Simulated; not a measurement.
# TaGa3, PBE: a self-consistent calculation at fixed positions

Program: an electronic-structure code (development build), plane waves with its own PAW datasets. The cell matches entry 1561490 of the Crystallography Open Database, at 1.017 times its volume per atom.

## Input

Lengths are in Å, energies in eV and positions fractional. Keys for the starting density, mixing and convergence are left out.

```yaml
crystal:
  lattice:
    - [0.0, 3.790589, 0.0]
    - [3.790589, 0.0, 0.0]
    - [1.895295, 1.895295, -4.387963]
  atoms:
    - { symbol: Ta, position: [0.0, 0.0, 0.0] }
    - { symbol: Ga, position: [0.5, 0.5, 0.0] }
    - { symbol: Ga, position: [0.25, 0.75, 0.5] }
    - { symbol: Ga, position: [0.75, 0.25, 0.5] }
kpoints:
  mp_grid: { grid: [5, 5, 4], shift: [0.0, 0.0, 0.0] }
magnetization:
  spin_polarized: false
scf:
  occupations: { method: fermi_dirac }
  lower_state_search: "off"
hamiltonian:
  pseudopotentials: { kind: paw }
  xc: pbe
basis:
  ecutwfc: 420
```

## Result

- Free energy: -21281.9610 eV per cell, -5320.4902 eV per atom (its zero depends on the PAW datasets)
- Energy extrapolated to zero smearing: -21281.9419 eV per cell
- Valence electrons: 52
- k-points at the start of the run: 33
- Spin: not polarised

Electrons near each atom are the smooth valence density's integral over a sphere (radii in Å: Ta 1.40, Ga 1.40). The spheres may overlap, only waves up to 11 Å⁻¹ are summed, and the values aren't ionic charges.

| Atom | Electrons |
|---|---|
| Ta 1 | 11.27 |
| Ga 2 | 12.30 |
| Ga 3 | 12.24 |
| Ga 4 | 12.24 |

Long-wave Fourier components of the smooth valence density, as its integral over the cell times exp(-iG·r), in electrons:

| h k l | d, Å | Re | Im |
|---|---|---|---|
| 0 0 1 | 4.388 | -1.52 | 0.00 |
| 0 1 0 | 3.480 | -2.07 | 0.00 |
| 0 1 1 | 3.480 | -2.07 | 0.00 |
| 1 0 0 | 3.480 | -2.07 | 0.00 |
| 1 0 1 | 3.480 | -2.07 | 0.00 |
| 1 1 1 | 2.680 | -2.85 | 0.00 |
| 1 -1 0 | 2.680 | -2.85 | 0.00 |
| 0 1 -1 | 2.316 | -3.31 | 0.00 |
| 1 0 2 | 2.316 | -3.31 | 0.00 |
| 1 0 -1 | 2.316 | -3.31 | 0.00 |
| 0 1 2 | 2.316 | -3.31 | 0.00 |
| 1 1 0 | 2.287 | 27.3 | 0.00 |
| 1 1 2 | 2.287 | 27.3 | 0.00 |
| 1 -1 1 | 2.287 | 27.3 | 0.00 |

This state isn't known to be the ground state.
